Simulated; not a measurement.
# Zr6Bi6, PBE: a self-consistent calculation at fixed positions

Program: an electronic-structure code (development build), plane waves with its own PAW datasets. The cell is strained, with displaced atoms. It was generated, and needn't be a real material.

## Input

Lengths are in Å, energies in eV and positions fractional. Keys for the starting density, mixing and convergence are left out.

```yaml
crystal:
  lattice:
    - [3.852007, -0.0832, 0.007711]
    - [2.042134, -5.225366, -0.091232]
    - [-0.02863, -0.252949, -13.940412]
  atoms:
    - { symbol: Zr, position: [0.061906, 0.832141, 0.897269] }
    - { symbol: Zr, position: [0.952222, 0.156139, 0.395585] }
    - { symbol: Zr, position: [0.917676, 0.122842, 0.106584] }
    - { symbol: Zr, position: [0.09186, 0.846172, 0.609225] }
    - { symbol: Zr, position: [0.38389, 0.20641, 0.748621] }
    - { symbol: Zr, position: [0.587802, 0.772213, 0.250858] }
    - { symbol: Bi, position: [0.696207, 0.643365, 0.749778] }
    - { symbol: Bi, position: [0.30444, 0.369517, 0.257555] }
    - { symbol: Bi, position: [0.658854, 0.693727, 0.449282] }
    - { symbol: Bi, position: [0.401443, 0.282891, 0.951205] }
    - { symbol: Bi, position: [0.356002, 0.265576, 0.54479] }
    - { symbol: Bi, position: [0.650806, 0.716476, 0.044817] }
kpoints:
  mp_grid: { grid: [5, 4, 2], shift: [0.0, 0.5, 0.0] }
magnetization:
  spin_polarized: false
scf:
  occupations: { method: fermi_dirac }
  lower_state_search: "off"
hamiltonian:
  pseudopotentials: { kind: paw }
  xc: pbe
basis:
  ecutwfc: 420
```

## Result

- Free energy: -99484.8967 eV per cell, -8290.4081 eV per atom (its zero depends on the PAW datasets)
- Energy extrapolated to zero smearing: -99484.7796 eV per cell
- Valence electrons: 162
- k-points at the start of the run: 20
- Spin: not polarised

Electrons near each atom are the smooth valence density's integral over a sphere (radii in Å: Zr 1.40, Bi 1.40). The spheres may overlap, only waves up to 11 Å⁻¹ are summed, and the values aren't ionic charges.

| Atom | Electrons |
|---|---|
| Zr 1 | 10.16 |
| Zr 2 | 10.17 |
| Zr 3 | 10.07 |
| Zr 4 | 10.10 |
| Zr 5 | 10.09 |
| Zr 6 | 10.14 |
| Bi 7 | 13.19 |
| Bi 8 | 13.17 |
| Bi 9 | 13.13 |
| Bi 10 | 13.15 |
| Bi 11 | 13.16 |
| Bi 12 | 13.17 |

Long-wave Fourier components of the smooth valence density, as its integral over the cell times exp(-iG·r), in electrons:

| h k l | d, Å | Re | Im |
|---|---|---|---|
| 0 0 1 | 13.933 | -0.62 | -0.10 |
| 0 0 2 | 6.967 | 6.45 | 2.22 |
| 0 1 0 | 5.178 | -0.17 | 1.72 |
| 0 1 1 | 4.912 | -3.21 | 4.44 |
| 0 1 -1 | 4.796 | 5.81 | 1.14 |
| 0 0 3 | 4.644 | 3.00 | -0.43 |
| 0 1 2 | 4.230 | 8.77 | -5.60 |
| 0 1 -2 | 4.085 | 6.04 | 3.03 |
| 1 1 0 | 3.661 | -17.9 | 0.21 |
| 1 0 0 | 3.557 | -15.8 | 0.74 |
| 1 1 1 | 3.548 | -6.93 | 3.89 |
| 1 1 -1 | 3.534 | 12.6 | 7.36 |
| 0 1 3 | 3.522 | 6.78 | 0.00 |
| 0 0 4 | 3.483 | 21.2 | 0.61 |

This state isn't known to be the ground state.
